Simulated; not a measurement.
# SrCoO3, a composed functional: a self-consistent calculation at fixed positions

Program: an electronic-structure code (development build), plane waves with its own PAW datasets. The cell matches entry 1551939 of the Crystallography Open Database, at 1.042 times its volume per atom.

## Input

Lengths are in Å, energies in eV and positions fractional. Keys for the starting density, mixing and convergence are left out.

```yaml
crystal:
  lattice:
    - [3.881708, 0.0, 0.0]
    - [0.0, 3.881708, 0.0]
    - [0.0, 0.0, 3.881708]
  atoms:
    - { symbol: Sr, position: [0.0, 0.0, 0.0], spin: 0.0 }
    - { symbol: Co, position: [0.5, 0.5, 0.5], spin: 3.0 }
    - { symbol: O, position: [0.5, 0.5, 0.0], spin: 0.0 }
    - { symbol: O, position: [0.0, 0.5, 0.5], spin: 0.0 }
    - { symbol: O, position: [0.5, 0.0, 0.5], spin: 0.0 }
kpoints:
  mp_grid: { grid: [5, 5, 5], shift: [0, 0, 0] }
magnetization:
  spin_polarized: true
scf:
  occupations: { method: fermi_dirac }
hamiltonian:
  pseudopotentials: { kind: paw }
  xc:
    exchange: pbe
    correlation: pbe
    exx: { coeff: 0.369, omega: 0.126 }
basis:
  ecutwfc: 420
```

## Result

- Free energy: -10373.8753 eV per cell, -2074.7751 eV per atom (its zero depends on the PAW datasets)
- Energy extrapolated to zero smearing: -10373.8677 eV per cell
- Valence electrons: 45
- k-points at the start of the run: 10
- Spin: collinear
- Total spin moment of the cell: about 3.0 μB

Electrons near each atom are the smooth valence density's integral over a sphere (radii in Å: Sr 1.40, Co 1.39, O 0.95). The spheres may overlap, only waves up to 11 Å⁻¹ are summed, and the values aren't ionic charges. The spin moments are the program's own, from other spheres that don't overlap.

| Atom | Electrons | Spin moment, μB |
|---|---|---|
| Sr 1 | 8.01 | 0.00 |
| Co 2 | 17.23 | 2.94 |
| O 3 | 5.69 | -0.11 |
| O 4 | 5.71 | 0.14 |
| O 5 | 5.69 | -0.12 |

Long-wave Fourier components of the smooth valence density, as its integral over the cell times exp(-iG·r), in electrons:

| h k l | d, Å | Re | Im |
|---|---|---|---|
| 0 0 1 | 3.882 | -12.7 | 0.00 |
| 0 1 0 | 3.882 | -12.7 | 0.00 |
| 1 0 0 | 3.882 | -12.7 | 0.00 |
| 0 1 1 | 2.745 | 11.5 | 0.00 |
| 0 1 -1 | 2.745 | 11.5 | 0.00 |
| 1 0 1 | 2.745 | 11.5 | 0.00 |
| 1 0 -1 | 2.745 | 11.5 | 0.00 |
| 1 1 0 | 2.745 | 11.5 | 0.00 |
| 1 -1 0 | 2.745 | 11.5 | 0.00 |
| 1 1 1 | 2.241 | 3.20 | 0.00 |
| 1 1 -1 | 2.241 | 3.20 | 0.00 |
| 1 -1 1 | 2.241 | 3.20 | 0.00 |
| 1 -1 -1 | 2.241 | 3.20 | 0.00 |
| 0 0 2 | 1.941 | 19.9 | 0.00 |

This state isn't known to be the ground state.
